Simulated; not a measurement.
# PtTb2Si4Al6N, PBE: a self-consistent calculation at fixed positions

Program: an electronic-structure code (development build), plane waves with its own PAW datasets. The cell is a crystal's, with a point defect. It was generated, and needn't be a real material.

## Input

Lengths are in Å, energies in eV and positions fractional. Keys for the starting density, mixing and convergence are left out.

```yaml
crystal:
  lattice:
    - [4.230265, 0.004168, 0.02097]
    - [-2.111523, 3.663468, -0.007774]
    - [-2.028135, 1.232576, 17.398236]
  atoms:
    - { symbol: Pt, position: [0.98201, 0.007094, 0.999795] }
    - { symbol: Tb, position: [0.426801, 0.557613, 0.29731] }
    - { symbol: Tb, position: [0.587957, 0.431566, 0.698681] }
    - { symbol: Si, position: [0.134814, 0.871255, 0.40256] }
    - { symbol: Si, position: [0.857372, 0.125253, 0.596471] }
    - { symbol: Al, position: [0.686129, 0.330333, 0.049033] }
    - { symbol: Al, position: [0.318705, 0.675956, 0.953967] }
    - { symbol: Al, position: [0.813776, 0.166642, 0.44485] }
    - { symbol: Al, position: [0.193848, 0.8417, 0.552716] }
    - { symbol: Si, position: [0.732194, 0.263329, 0.199715] }
    - { symbol: Si, position: [0.27251, 0.745127, 0.799676] }
    - { symbol: Al, position: [0.054521, 0.941769, 0.150384] }
    - { symbol: Al, position: [0.948952, 0.047632, 0.849081] }
    - { symbol: "N", position: [0.465549, 0.730329, 0.099788] }
kpoints:
  mp_grid: { grid: [5, 5, 1], shift: [0.0, 0.0, 0.5] }
magnetization:
  spin_polarized: false
scf:
  occupations: { method: fermi_dirac }
  lower_state_search: "off"
hamiltonian:
  pseudopotentials: { kind: paw }
  xc: pbe
basis:
  ecutwfc: 420
```

## Result

- Free energy: -38556.0489 eV per cell, -2754.0035 eV per atom (its zero depends on the PAW datasets)
- Energy extrapolated to zero smearing: -38555.1625 eV per cell
- Valence electrons: 95
- k-points at the start of the run: 13
- Spin: not polarised

Electrons near each atom are the smooth valence density's integral over a sphere (radii in Å: Pt 1.40, Tb 1.40, Si 1.40, Al 1.40, N 1.02). The spheres may overlap, only waves up to 11 Å⁻¹ are summed, and the values aren't ionic charges.

| Atom | Electrons |
|---|---|
| Pt 1 | 17.27 |
| Tb 2 | 16.85 |
| Tb 3 | 16.85 |
| Si 4 | 3.41 |
| Si 5 | 3.41 |
| Al 6 | 2.24 |
| Al 7 | 2.19 |
| Al 8 | 2.07 |
| Al 9 | 2.08 |
| Si 10 | 3.37 |
| Si 11 | 3.37 |
| Al 12 | 2.12 |
| Al 13 | 2.05 |
| N 14 | 4.47 |

Long-wave Fourier components of the smooth valence density, as its integral over the cell times exp(-iG·r), in electrons:

| h k l | d, Å | Re | Im |
|---|---|---|---|
| 0 0 1 | 17.407 | 9.81 | -3.12 |
| 0 0 2 | 8.704 | -7.20 | -5.25 |
| 0 0 3 | 5.802 | 33.7 | -3.36 |
| 0 0 4 | 4.352 | 17.5 | -1.91 |
| 1 0 0 | 3.660 | -10.7 | 1.70 |
| 0 1 0 | 3.656 | -8.15 | 2.45 |
| 1 -1 -1 | 3.650 | -11.2 | 7.13 |
| 0 1 1 | 3.631 | 26.4 | 3.79 |
| 1 -1 0 | 3.629 | 23.9 | 4.34 |
| 1 0 -1 | 3.627 | 24.7 | -2.52 |
| 1 0 1 | 3.539 | 3.82 | 2.92 |
| 0 1 -1 | 3.528 | 7.18 | 1.98 |
| 1 -1 -2 | 3.518 | 7.60 | 2.84 |
| 0 0 5 | 3.481 | -10.4 | -1.45 |

This state isn't known to be the ground state.
